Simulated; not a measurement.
# Sc2Ge2Pt2YAs, PBE: a self-consistent calculation at fixed positions

Program: an electronic-structure code (development build), plane waves with its own PAW datasets. The cell is a stack of two films. It was generated, and needn't be a real material.

## Input

Lengths are in Å, energies in eV and positions fractional. Keys for the starting density, mixing and convergence are left out.

```yaml
crystal:
  lattice:
    - [4.177061, -0.030826, 0.039655]
    - [2.061834, 3.550402, 0.037375]
    - [0.104658, 0.053475, 10.853411]
  atoms:
    - { symbol: Sc, position: [0.94735, 0.540238, 0.091612] }
    - { symbol: Sc, position: [0.966461, 0.527316, 0.383691] }
    - { symbol: Ge, position: [0.247707, 0.813544, 0.255641] }
    - { symbol: Ge, position: [0.670421, 0.101534, 0.55609] }
    - { symbol: Pt, position: [0.261593, 0.819106, 0.50915] }
    - { symbol: Pt, position: [0.714831, 0.138694, 0.200226] }
    - { symbol: "Y", position: [0.515204, 0.890555, 0.865906] }
    - { symbol: As, position: [0.848053, 0.16857, 0.744815] }
kpoints:
  mp_grid: { grid: [5, 5, 2], shift: [0.0, 0.0, 0.0] }
magnetization:
  spin_polarized: false
scf:
  occupations: { method: fermi_dirac, width: 0.0116 }
  lower_state_search: "off"
hamiltonian:
  pseudopotentials: { kind: paw }
  xc: pbe
basis:
  ecutwfc: 420
```

## Result

- Free energy: -46613.6920 eV per cell, -5826.7115 eV per atom (its zero depends on the PAW datasets)
- Energy extrapolated to zero smearing: -46613.6909 eV per cell
- Valence electrons: 112
- k-points at the start of the run: 26
- Spin: not polarised

Electrons near each atom are the smooth valence density's integral over a sphere (radii in Å: Sc 1.40, Ge 1.40, Pt 1.40, Y 1.40, As 1.40). The spheres may overlap, only waves up to 11 Å⁻¹ are summed, and the values aren't ionic charges.

| Atom | Electrons |
|---|---|
| Sc 1 | 9.82 |
| Sc 2 | 9.83 |
| Ge 3 | 13.99 |
| Ge 4 | 13.58 |
| Pt 5 | 17.34 |
| Pt 6 | 17.59 |
| Y 7 | 8.99 |
| As 8 | 14.36 |

Long-wave Fourier components of the smooth valence density, as its integral over the cell times exp(-iG·r), in electrons:

| h k l | d, Å | Re | Im |
|---|---|---|---|
| 0 0 1 | 10.851 | -17.8 | -14.8 |
| 0 0 2 | 5.426 | -9.58 | -9.55 |
| 1 0 0 | 3.627 | 5.77 | 12.2 |
| 0 0 3 | 3.617 | -27.9 | 8.67 |
| 1 1 0 | 3.580 | 21.4 | 5.06 |
| 0 1 0 | 3.565 | 22.1 | 2.52 |
| 1 0 1 | 3.452 | -7.69 | 2.81 |
| 1 0 -1 | 3.428 | 9.60 | 14.3 |
| 1 1 1 | 3.422 | -9.02 | -2.94 |
| 0 1 1 | 3.397 | 2.50 | 3.72 |
| 1 1 -1 | 3.378 | -19.2 | -3.11 |
| 0 1 -1 | 3.377 | -18.8 | -13.7 |
| 1 0 2 | 3.032 | 7.18 | -11.1 |
| 1 1 2 | 3.018 | -3.04 | -10.7 |

This state isn't known to be the ground state.
